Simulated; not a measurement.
# Zn3Ti, a composed functional: a self-consistent calculation at fixed positions

Program: an electronic-structure code (development build), plane waves with its own PAW datasets. The cell matches entry 1527931 of the Crystallography Open Database, at 1.020 times its volume per atom.

## Input

Lengths are in Å, energies in eV and positions fractional. Keys for the starting density, mixing and convergence are left out.

```yaml
crystal:
  lattice:
    - [3.9582634, 0.0, 0.0]
    - [0.0, 3.9582634, 0.0]
    - [0.0, 0.0, 3.9582634]
  atoms:
    - { symbol: Zn, position: [0.0, 0.5, 0.5] }
    - { symbol: Zn, position: [0.5, 0.0, 0.5] }
    - { symbol: Zn, position: [0.5, 0.5, 0.0] }
    - { symbol: Ti, position: [0.0, 0.0, 0.0], spin: 1.0 }
kpoints:
  mp_grid: { grid: [3, 3, 3], shift: [0, 0, 0] }
magnetization:
  spin_polarized: true
scf:
  occupations: { method: fermi_dirac }
hamiltonian:
  pseudopotentials: { kind: paw }
  xc: { preset: r2scan0, exx: 0.053 }
basis:
  ecutwfc: 500
```

## Result

The hybrid ran on the mesh above. Its free energy and density were then corrected to a 5×5×5 mesh, by adding the change that an r2SCAN run showed between the two meshes.

- Free energy: -12480.8815 eV per cell, -3120.2204 eV per atom (its zero depends on the PAW datasets)
- Valence electrons: 48
- k-points at the start of the run: 4
- Spin: collinear
- Total spin moment of the cell: about 1.9 μB

Electrons near each atom are the smooth valence density's integral over a sphere (radii in Å: Zn 1.40, Ti 1.40). The spheres may overlap, only waves up to 11 Å⁻¹ are summed, and the values aren't ionic charges. The spin moments are the program's own, from other spheres that don't overlap.

| Atom | Electrons | Spin moment, μB |
|---|---|---|
| Zn 1 | 11.34 | 0.06 |
| Zn 2 | 11.34 | 0.06 |
| Zn 3 | 11.34 | 0.06 |
| Ti 4 | 10.76 | 0.78 |

Long-wave Fourier components of the smooth valence density, as its integral over the cell times exp(-iG·r), in electrons:

| h k l | d, Å | Re | Im |
|---|---|---|---|
| 0 0 1 | 3.958 | -0.83 | 0.00 |
| 0 1 0 | 3.958 | -0.83 | 0.00 |
| 1 0 0 | 3.958 | -0.83 | 0.00 |
| 0 1 1 | 2.799 | -1.34 | 0.00 |
| 0 1 -1 | 2.799 | -1.34 | 0.00 |
| 1 0 1 | 2.799 | -1.34 | 0.00 |
| 1 0 -1 | 2.799 | -1.34 | 0.00 |
| 1 1 0 | 2.799 | -1.34 | 0.00 |
| 1 -1 0 | 2.799 | -1.34 | 0.00 |
| 1 1 1 | 2.285 | 26.8 | 0.00 |
| 1 1 -1 | 2.285 | 26.8 | 0.00 |
| 1 -1 1 | 2.285 | 26.8 | 0.00 |
| 1 -1 -1 | 2.285 | 26.8 | 0.00 |
| 0 0 2 | 1.979 | 23.7 | 0.00 |

This state isn't known to be the ground state.
